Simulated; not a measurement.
# Ho2Au2Ge2, PBE: a self-consistent calculation at fixed positions

Program: an electronic-structure code (development build), plane waves with its own PAW datasets. The cell matches entry 1510163 of the Crystallography Open Database, at 0.975 times its volume per atom.

## Input

Lengths are in Å, energies in eV and positions fractional. Keys for the starting density, mixing and convergence are left out.

```yaml
crystal:
  lattice:
    - [4.364148, 0.0, 0.0]
    - [-2.182074, 3.779466, 0.0]
    - [0.0, 0.0, 7.172038]
  atoms:
    - { symbol: Ho, position: [0.0, 0.0, 0.9628] }
    - { symbol: Ho, position: [0.0, 0.0, 0.4628] }
    - { symbol: Au, position: [0.3333, 0.6667, 0.25] }
    - { symbol: Au, position: [0.6666, 0.3333, 0.75] }
    - { symbol: Ge, position: [0.3333, 0.6667, 0.6705] }
    - { symbol: Ge, position: [0.6666, 0.3333, 0.1705] }
kpoints:
  mp_grid: { grid: [5, 5, 3], shift: [0.0, 0.0, 0.5] }
magnetization:
  spin_polarized: false
scf:
  occupations: { method: fermi_dirac }
  lower_state_search: "off"
hamiltonian:
  pseudopotentials: { kind: paw }
  xc: pbe
basis:
  ecutwfc: 420
```

## Result

- Free energy: -57526.9908 eV per cell, -9587.8318 eV per atom (its zero depends on the PAW datasets)
- Energy extrapolated to zero smearing: -57526.3059 eV per cell
- Valence electrons: 108
- k-points at the start of the run: 24
- Spin: not polarised

Electrons near each atom are the smooth valence density's integral over a sphere (radii in Å: Ho 1.40, Au 1.40, Ge 1.40). The spheres may overlap, only waves up to 11 Å⁻¹ are summed, and the values aren't ionic charges.

| Atom | Electrons |
|---|---|
| Ho 1 | 19.01 |
| Ho 2 | 19.01 |
| Au 3 | 18.07 |
| Au 4 | 18.07 |
| Ge 5 | 13.16 |
| Ge 6 | 13.16 |

Long-wave Fourier components of the smooth valence density, as its integral over the cell times exp(-iG·r), in electrons:

| h k l | d, Å | Re | Im |
|---|---|---|---|
| 0 1 0 | 3.780 | 6.34 | 0.00 |
| 1 0 0 | 3.780 | 6.33 | -0.01 |
| 1 -1 0 | 3.780 | 6.33 | -0.01 |
| 0 0 2 | 3.586 | -11.2 | -4.23 |
| 0 1 1 | 3.344 | 6.53 | -8.55 |
| 0 1 -1 | 3.344 | -6.53 | -8.55 |
| 1 0 1 | 3.344 | -6.53 | 8.55 |
| 1 0 -1 | 3.344 | 6.53 | 8.55 |
| 1 -1 1 | 3.344 | 6.53 | -8.55 |
| 1 -1 -1 | 3.344 | -6.53 | -8.55 |
| 0 1 2 | 2.601 | 36.7 | 18.5 |
| 0 1 -2 | 2.601 | 36.7 | -18.5 |
| 1 0 2 | 2.601 | 36.7 | 18.5 |
| 1 0 -2 | 2.601 | 36.7 | -18.4 |

This state isn't known to be the ground state.
